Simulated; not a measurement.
# Nb2O10P2, PBE: a self-consistent calculation at fixed positions

Program: an electronic-structure code (development build), plane waves with its own PAW datasets. The cell is disordered. It was generated, and needn't be a real material.

## Input

Lengths are in Å, energies in eV and positions fractional. Keys for the starting density, mixing and convergence are left out.

```yaml
crystal:
  lattice:
    - [6.226487, -1.317161, -3.541602]
    - [0.613931, 5.875984, 0.4958]
    - [1.106728, 1.126407, 4.625882]
  atoms:
    - { symbol: Nb, position: [0.722727, 0.778527, 0.4893] }
    - { symbol: Nb, position: [0.126407, 0.30583, 0.89991] }
    - { symbol: O, position: [0.572628, 0.576258, 0.050842] }
    - { symbol: O, position: [0.172233, 0.788814, 0.776797] }
    - { symbol: P, position: [0.796438, 0.298781, 0.358141] }
    - { symbol: P, position: [0.105607, 0.807907, 0.297244] }
    - { symbol: O, position: [0.383515, 0.643878, 0.652107] }
    - { symbol: O, position: [0.489885, 0.187802, 0.400047] }
    - { symbol: O, position: [0.814569, 0.968612, 0.95759] }
    - { symbol: O, position: [0.503683, 0.261131, 0.977727] }
    - { symbol: O, position: [0.238838, 0.447472, 0.39473] }
    - { symbol: O, position: [0.366483, 0.829533, 0.127125] }
    - { symbol: O, position: [0.690629, 0.285909, 0.752638] }
    - { symbol: O, position: [0.926503, 0.576848, 0.039668] }
kpoints:
  mp_grid: { grid: [3, 3, 4], shift: [0.0, 0.0, 0.5] }
magnetization:
  spin_polarized: false
scf:
  occupations: { method: fermi_dirac }
  lower_state_search: "off"
hamiltonian:
  pseudopotentials: { kind: paw }
  xc: pbe
basis:
  ecutwfc: 420
```

## Result

- Free energy: -16253.5278 eV per cell, -1160.9663 eV per atom (its zero depends on the PAW datasets)
- Energy extrapolated to zero smearing: -16253.3006 eV per cell
- Valence electrons: 96
- k-points at the start of the run: 18
- Spin: not polarised

Electrons near each atom are the smooth valence density's integral over a sphere (radii in Å: Nb 1.40, O 0.95, P 1.39). The spheres may overlap, only waves up to 11 Å⁻¹ are summed, and the values aren't ionic charges.

| Atom | Electrons |
|---|---|
| Nb 1 | 10.53 |
| Nb 2 | 10.56 |
| O 3 | 5.27 |
| O 4 | 5.30 |
| P 5 | 4.02 |
| P 6 | 4.01 |
| O 7 | 5.26 |
| O 8 | 5.23 |
| O 9 | 5.32 |
| O 10 | 5.22 |
| O 11 | 5.30 |
| O 12 | 5.26 |
| O 13 | 5.27 |
| O 14 | 5.40 |

Long-wave Fourier components of the smooth valence density, as its integral over the cell times exp(-iG·r), in electrons:

| h k l | d, Å | Re | Im |
|---|---|---|---|
| 1 0 0 | 6.925 | -5.98 | 0.96 |
| 0 1 0 | 5.592 | -9.94 | 3.34 |
| 0 0 1 | 4.424 | 8.90 | 3.43 |
| 1 -1 0 | 4.422 | 0.05 | 3.59 |
| 1 0 -1 | 4.325 | 5.28 | -6.86 |
| 1 1 0 | 4.282 | -0.40 | 7.96 |
| 0 1 1 | 4.146 | 1.81 | -7.66 |
| 1 -1 -1 | 4.122 | 3.17 | -3.24 |
| 2 0 0 | 3.462 | -7.36 | -5.30 |
| 1 0 1 | 3.325 | 6.13 | 2.38 |
| 2 0 -1 | 3.202 | 4.51 | 4.97 |
| 1 1 1 | 3.175 | 1.85 | 2.57 |
| 2 -1 -1 | 3.143 | -3.71 | 0.95 |
| 0 1 -1 | 3.043 | -4.06 | -4.33 |

This state isn't known to be the ground state.
